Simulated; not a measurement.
# CuHg2Lu, PBE: a self-consistent calculation at fixed positions

Program: an electronic-structure code (development build), plane waves with its own PAW datasets. The cell is a known structure type with other elements put in, then strained and with its atoms displaced. It was generated, and needn't be a real material.

## Input

Lengths are in Å, energies in eV and positions fractional. Keys for the starting density, mixing and convergence are left out.

```yaml
crystal:
  lattice:
    - [0.099376, 3.215019, 3.265255]
    - [3.210105, 0.104047, 3.260584]
    - [3.21755, 3.217793, 0.096602]
  atoms:
    - { symbol: Cu, position: [0.476868, 0.50816, 0.470398] }
    - { symbol: Hg, position: [0.668575, 0.713158, 0.881621] }
    - { symbol: Hg, position: [0.96649, 0.981886, 0.111306] }
    - { symbol: Lu, position: [0.259519, 0.219499, 0.222308] }
kpoints:
  mp_grid: { grid: [5, 5, 5], shift: [0.5, 0.0, 0.5] }
magnetization:
  spin_polarized: false
scf:
  occupations: { method: fermi_dirac }
  lower_state_search: "off"
hamiltonian:
  pseudopotentials: { kind: paw }
  xc: pbe
basis:
  ecutwfc: 420
```

## Result

- Free energy: -48981.0645 eV per cell, -12245.2661 eV per atom (its zero depends on the PAW datasets)
- Energy extrapolated to zero smearing: -48981.0422 eV per cell
- Valence electrons: 84
- k-points at the start of the run: 63
- Spin: not polarised

Electrons near each atom are the smooth valence density's integral over a sphere (radii in Å: Cu 1.40, Hg 1.40, Lu 1.40). The spheres may overlap, only waves up to 11 Å⁻¹ are summed, and the values aren't ionic charges.

| Atom | Electrons |
|---|---|
| Cu 1 | 19.19 |
| Hg 2 | 19.22 |
| Hg 3 | 19.18 |
| Lu 4 | 23.41 |

Long-wave Fourier components of the smooth valence density, as its integral over the cell times exp(-iG·r), in electrons:

| h k l | d, Å | Re | Im |
|---|---|---|---|
| 1 1 1 | 3.788 | -8.78 | -5.91 |
| 0 0 1 | 3.640 | 9.40 | -21.2 |
| 1 0 0 | 3.634 | -9.75 | -5.78 |
| 0 1 0 | 3.626 | -1.15 | -2.30 |
| 1 1 0 | 3.212 | 0.01 | -5.66 |
| 1 0 1 | 3.162 | -4.39 | 0.76 |
| 0 1 1 | 3.162 | -1.66 | -4.28 |
| 2 1 1 | 2.289 | 42.9 | 11.0 |
| 1 2 1 | 2.286 | 42.9 | 8.51 |
| 1 1 2 | 2.274 | 33.7 | -3.36 |
| 1 0 -1 | 2.223 | 33.3 | 12.1 |
| 0 1 -1 | 2.219 | 36.3 | 11.7 |
| 1 -1 0 | 2.200 | 42.6 | 2.31 |
| 2 2 1 | 1.970 | -2.33 | -9.68 |

This state isn't known to be the ground state.
